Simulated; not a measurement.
# Er2Cr2O8, PBE: a self-consistent calculation at fixed positions

Program: an electronic-structure code (development build), plane waves with its own PAW datasets. The cell matches entry 1008140 of the Crystallography Open Database, at 1.000 times its volume per atom.

## Input

Lengths are in Å, energies in eV and positions fractional. Keys for the starting density, mixing and convergence are left out.

```yaml
crystal:
  lattice:
    - [-3.54622, 3.54622, 3.114754]
    - [3.54622, -3.54622, 3.114754]
    - [3.54622, 3.54622, -3.114754]
  atoms:
    - { symbol: Er, position: [0.0, 0.0, 0.0] }
    - { symbol: Er, position: [0.75, 0.25, 0.5] }
    - { symbol: Cr, position: [0.5, 0.5, 0.0] }
    - { symbol: Cr, position: [0.25, 0.75, 0.5] }
    - { symbol: O, position: [0.514, 0.332, 0.182] }
    - { symbol: O, position: [0.082, 0.4, 0.318] }
    - { symbol: O, position: [0.15, 0.332, 0.818] }
    - { symbol: O, position: [0.082, 0.764, 0.682] }
    - { symbol: O, position: [0.236, 0.918, 0.318] }
    - { symbol: O, position: [0.668, 0.486, 0.818] }
    - { symbol: O, position: [0.6, 0.918, 0.682] }
    - { symbol: O, position: [0.668, 0.85, 0.182] }
kpoints:
  mp_grid: { grid: [4, 4, 4], shift: [0.0, 0.0, 0.0] }
magnetization:
  spin_polarized: false
scf:
  occupations: { method: fermi_dirac }
  lower_state_search: "off"
hamiltonian:
  pseudopotentials: { kind: paw }
  xc: pbe
basis:
  ecutwfc: 420
```

## Result

- Free energy: -35477.3472 eV per cell, -2956.4456 eV per atom (its zero depends on the PAW datasets)
- Energy extrapolated to zero smearing: -35476.7537 eV per cell
- Valence electrons: 120
- k-points at the start of the run: 13
- Spin: not polarised

Electrons near each atom are the smooth valence density's integral over a sphere (radii in Å: Er 1.40, Cr 1.40, O 0.95). The spheres may overlap, only waves up to 11 Å⁻¹ are summed, and the values aren't ionic charges.

| Atom | Electrons |
|---|---|
| Er 1 | 20.04 |
| Er 2 | 20.04 |
| Cr 3 | 16.66 |
| Cr 4 | 16.66 |
| O 5 | 5.74 |
| O 6 | 5.74 |
| O 7 | 5.74 |
| O 8 | 5.74 |
| O 9 | 5.74 |
| O 10 | 5.74 |
| O 11 | 5.74 |
| O 12 | 5.74 |

Long-wave Fourier components of the smooth valence density, as its integral over the cell times exp(-iG·r), in electrons:

| h k l | d, Å | Re | Im |
|---|---|---|---|
| 0 1 0 | 4.680 | 4.55 | -4.55 |
| 0 1 -1 | 4.680 | 4.55 | 4.55 |
| 1 0 0 | 4.680 | 4.55 | 4.55 |
| 1 0 -1 | 4.680 | 4.55 | -4.55 |
| 1 -1 1 | 3.546 | 58.8 | 0.00 |
| 1 -1 -1 | 3.546 | 58.8 | 0.00 |
| 0 1 1 | 2.826 | -1.81 | -1.81 |
| 0 1 -2 | 2.826 | -1.81 | 1.81 |
| 1 0 1 | 2.826 | -1.81 | 1.81 |
| 1 0 -2 | 2.826 | -1.81 | -1.81 |
| 1 -2 0 | 2.826 | -1.81 | 1.81 |
| 1 -2 1 | 2.826 | -1.81 | -1.81 |
| 2 -1 0 | 2.826 | -1.81 | 1.81 |
| 2 -1 -1 | 2.826 | -1.81 | -1.81 |

This state isn't known to be the ground state.
